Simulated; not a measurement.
# Cl7Cd3Cs2Br, a composed functional: a self-consistent calculation at fixed positions

Program: an electronic-structure code (development build), plane waves with its own PAW datasets. The cell is a crystal's, with a point defect. It was generated, and needn't be a real material.

## Input

Lengths are in Å, energies in eV and positions fractional. Keys for the starting density, mixing and convergence are left out.

```yaml
crystal:
  lattice:
    - [6.461798, 0.007105, -0.002542]
    - [3.220557, -9.43688, -0.00773]
    - [2.066837, -0.002081, -6.43158]
  atoms:
    - { symbol: Cl, position: [0.716247, 0.377015, 0.076073] }
    - { symbol: Cl, position: [0.075599, 0.632923, 0.092679] }
    - { symbol: Cd, position: [0.290966, 0.377484, 0.20815] }
    - { symbol: Cd, position: [0.685311, 0.620278, 0.204612] }
    - { symbol: Cd, position: [0.624243, 0.99385, 0.133137] }
    - { symbol: Cs, position: [0.73161, 0.257128, 0.56182] }
    - { symbol: Cs, position: [0.982502, 0.748094, 0.570525] }
    - { symbol: Cl, position: [0.985555, 0.980013, 0.911911] }
    - { symbol: Cl, position: [0.496854, 0.005209, 0.472598] }
    - { symbol: Br, position: [0.312759, 0.195388, 0.012116] }
    - { symbol: Cl, position: [0.493393, 0.800352, 0.015461] }
    - { symbol: Cl, position: [0.151419, 0.39556, 0.585826] }
    - { symbol: Cl, position: [0.559009, 0.597961, 0.578319] }
kpoints:
  mp_grid: { grid: [3, 2, 3], shift: [0.5, 0.0, 0.0] }
magnetization:
  spin_polarized: false
scf:
  occupations: { method: fermi_dirac, width: 0.0326 }
  lower_state_search: "off"
hamiltonian:
  pseudopotentials: { kind: paw }
  xc: { exchange: { pbe: 0.44, b88: 0.56 }, correlation: pbe }
basis:
  ecutwfc: 420
```

## Result

- Free energy: -46539.3124 eV per cell, -3579.9471 eV per atom (its zero depends on the PAW datasets)
- Energy extrapolated to zero smearing: -46539.3124 eV per cell
- Valence electrons: 134
- k-points at the start of the run: 10
- Spin: not polarised

Electrons near each atom are the smooth valence density's integral over a sphere (radii in Å: Cl 1.28, Cd 1.40, Cs 1.40, Br 1.40). The spheres may overlap, only waves up to 11 Å⁻¹ are summed, and the values aren't ionic charges.

| Atom | Electrons |
|---|---|
| Cl 1 | 6.21 |
| Cl 2 | 6.24 |
| Cd 3 | 18.85 |
| Cd 4 | 18.83 |
| Cd 5 | 18.99 |
| Cs 6 | 6.70 |
| Cs 7 | 6.70 |
| Cl 8 | 6.25 |
| Cl 9 | 6.33 |
| Br 10 | 6.26 |
| Cl 11 | 6.26 |
| Cl 12 | 6.22 |
| Cl 13 | 6.24 |

Long-wave Fourier components of the smooth valence density, as its integral over the cell times exp(-iG·r), in electrons:

| h k l | d, Å | Re | Im |
|---|---|---|---|
| 0 1 0 | 9.440 | -11.3 | 1.43 |
| 0 0 1 | 6.431 | 20.1 | -41.3 |
| 1 0 0 | 5.853 | -24.4 | 14.1 |
| 1 1 0 | 5.844 | -28.3 | 12.7 |
| 0 1 1 | 5.318 | 9.54 | 14.2 |
| 0 1 -1 | 5.311 | 8.76 | -10.1 |
| 1 0 1 | 5.136 | -0.71 | 26.1 |
| 1 1 1 | 5.133 | -1.95 | 28.5 |
| 0 2 0 | 4.720 | 12.2 | 2.85 |
| 1 -1 0 | 4.404 | 12.4 | 9.26 |
| 1 2 0 | 4.394 | 12.5 | 12.6 |
| 1 -1 1 | 4.072 | 11.4 | -6.60 |
| 1 2 1 | 4.068 | 10.5 | -6.78 |
| 1 0 -1 | 3.811 | -13.8 | -17.3 |

This state isn't known to be the ground state.
